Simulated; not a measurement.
# LuFe2O4, a composed functional +U: a self-consistent calculation at fixed positions

Program: an electronic-structure code (development build), plane waves with its own PAW datasets. The cell is a slab in vacuum. It was generated, and needn't be a real material.

## Input

Lengths are in Å, energies in eV and positions fractional. Keys for the starting density, mixing and convergence are left out.

```yaml
crystal:
  lattice:
    - [3.555247, 0.0, 0.0]
    - [-1.762645, 8.734966, 0.0]
    - [0.0, 0.0, 13.188149]
  atoms:
    - { symbol: Lu, position: [0.250881, 0.979688, 0.117865] }
    - { symbol: Fe, position: [0.563825, 0.61064, 0.158887], spin: 4.0 }
    - { symbol: Fe, position: [0.934405, 0.337546, 0.065648], spin: 4.0 }
    - { symbol: O, position: [0.428633, 0.366056, 0.142635] }
    - { symbol: O, position: [0.03927, 0.59993, 0.089643] }
    - { symbol: O, position: [0.667784, 0.84432, 0.183284] }
    - { symbol: O, position: [0.806274, 0.115188, 0.049057] }
kpoints:
  mp_grid: { grid: [5, 2, 1], shift: [0.0, 0.5, 0.0] }
magnetization:
  spin_polarized: true
scf:
  occupations: { method: fermi_dirac }
hamiltonian:
  pseudopotentials: { kind: paw }
  xc: { exchange: rpw86, correlation: lda }
  hubbard:
    projectors: all-electron-ortho-atomic
    sites: [{ species: Fe, l: d, u_eff: 4.4 }]
basis:
  ecutwfc: 420
```

## Result

- Free energy: -26276.2571 eV per cell, -3753.7510 eV per atom (its zero depends on the PAW datasets)
- Energy extrapolated to zero smearing: -26276.2171 eV per cell
- Valence electrons: 81
- k-points at the start of the run: 5
- Spin: collinear
- Total spin moment of the cell: about 7.0 μB

Electrons near each atom are the smooth valence density's integral over a sphere (radii in Å: Lu 1.40, Fe 1.40, O 0.95). The spheres may overlap, only waves up to 11 Å⁻¹ are summed, and the values aren't ionic charges. The spin moments are the program's own, from other spheres that don't overlap.

| Atom | Electrons | Spin moment, μB |
|---|---|---|
| Lu 1 | 22.69 | 0.01 |
| Fe 2 | 15.33 | 3.06 |
| Fe 3 | 15.28 | 3.20 |
| O 4 | 5.59 | -0.09 |
| O 5 | 5.59 | -0.11 |
| O 6 | 5.64 | -0.02 |
| O 7 | 5.66 | 0.01 |

Long-wave Fourier components of the smooth valence density, as its integral over the cell times exp(-iG·r), in electrons:

| h k l | d, Å | Re | Im |
|---|---|---|---|
| 0 0 1 | 13.188 | 57.5 | -50.8 |
| 0 1 0 | 8.735 | 2.69 | -0.17 |
| 0 1 1 | 7.282 | 9.15 | -7.21 |
| 0 1 -1 | 7.282 | -4.02 | -4.48 |
| 0 0 2 | 6.594 | 7.94 | -64.8 |
| 0 1 2 | 5.263 | 3.91 | -18.4 |
| 0 1 -2 | 5.263 | -0.70 | -12.2 |
| 0 0 3 | 4.396 | -28.4 | -40.9 |
| 0 2 0 | 4.367 | 15.5 | 3.78 |
| 0 2 1 | 4.146 | 12.7 | -8.03 |
| 0 2 -1 | 4.146 | 8.97 | 14.4 |
| 0 1 3 | 3.927 | -10.9 | -20.5 |
| 0 1 -3 | 3.927 | 8.74 | -11.9 |
| 0 2 2 | 3.641 | 2.59 | -13.8 |

This state isn't known to be the ground state.
